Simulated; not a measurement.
# Rb3Cl6Sc, PBE: a self-consistent calculation at fixed positions

Program: an electronic-structure code (development build), plane waves with its own PAW datasets. The cell is disordered. It was generated, and needn't be a real material.

## Input

Lengths are in Å, energies in eV and positions fractional. Keys for the starting density, mixing and convergence are left out.

```yaml
crystal:
  lattice:
    - [7.290973, 0.047717, -0.691314]
    - [0.906191, 7.30512, -0.004788]
    - [-0.078053, 1.360386, 6.414512]
  atoms:
    - { symbol: Rb, position: [0.411325, 0.594811, 0.429534] }
    - { symbol: Rb, position: [0.941906, 0.562201, 0.71594] }
    - { symbol: Rb, position: [0.564446, 0.024653, 0.753523] }
    - { symbol: Cl, position: [0.831444, 0.425579, 0.267326] }
    - { symbol: Cl, position: [0.635097, 0.159373, 0.260568] }
    - { symbol: Cl, position: [0.58589, 0.414008, 0.931155] }
    - { symbol: Cl, position: [0.326918, 0.683041, 0.911326] }
    - { symbol: Cl, position: [0.751141, 0.819587, 0.245023] }
    - { symbol: Cl, position: [0.088616, 0.048661, 0.747795] }
    - { symbol: Sc, position: [0.20042, 0.215925, 0.21199] }
kpoints:
  mp_grid: { grid: [3, 3, 3], shift: [0.5, 0.0, 0.5] }
magnetization:
  spin_polarized: false
scf:
  occupations: { method: fermi_dirac }
  lower_state_search: "off"
hamiltonian:
  pseudopotentials: { kind: paw }
  xc: pbe
basis:
  ecutwfc: 420
```

## Result

- Free energy: -18421.9764 eV per cell, -1842.1976 eV per atom (its zero depends on the PAW datasets)
- Energy extrapolated to zero smearing: -18421.7904 eV per cell
- Valence electrons: 80
- k-points at the start of the run: 14
- Spin: not polarised

Electrons near each atom are the smooth valence density's integral over a sphere (radii in Å: Rb 1.40, Cl 1.28, Sc 1.40). The spheres may overlap, only waves up to 11 Å⁻¹ are summed, and the values aren't ionic charges.

| Atom | Electrons |
|---|---|
| Rb 1 | 7.45 |
| Rb 2 | 7.45 |
| Rb 3 | 7.45 |
| Cl 4 | 6.15 |
| Cl 5 | 6.15 |
| Cl 6 | 6.23 |
| Cl 7 | 6.18 |
| Cl 8 | 6.16 |
| Cl 9 | 6.11 |
| Sc 10 | 9.14 |

Long-wave Fourier components of the smooth valence density, as its integral over the cell times exp(-iG·r), in electrons:

| h k l | d, Å | Re | Im |
|---|---|---|---|
| 1 0 0 | 7.198 | -7.34 | 3.60 |
| 0 1 0 | 7.121 | -5.24 | -5.08 |
| 0 0 1 | 6.363 | 4.12 | -3.93 |
| 1 1 0 | 5.504 | -1.80 | -3.37 |
| 0 1 1 | 5.368 | -9.15 | -0.24 |
| 1 0 -1 | 5.117 | -7.57 | -3.61 |
| 1 -1 0 | 4.712 | -0.40 | 0.34 |
| 1 0 1 | 4.481 | 2.14 | 0.42 |
| 1 1 1 | 4.311 | 1.96 | 4.70 |
| 0 1 -1 | 4.298 | 9.50 | -5.39 |
| 1 -1 -1 | 4.295 | -4.38 | 5.67 |
| 1 1 -1 | 4.029 | 3.86 | -5.68 |
| 2 0 0 | 3.599 | -1.65 | -4.48 |
| 0 2 0 | 3.560 | 4.42 | -11.8 |

This state isn't known to be the ground state.
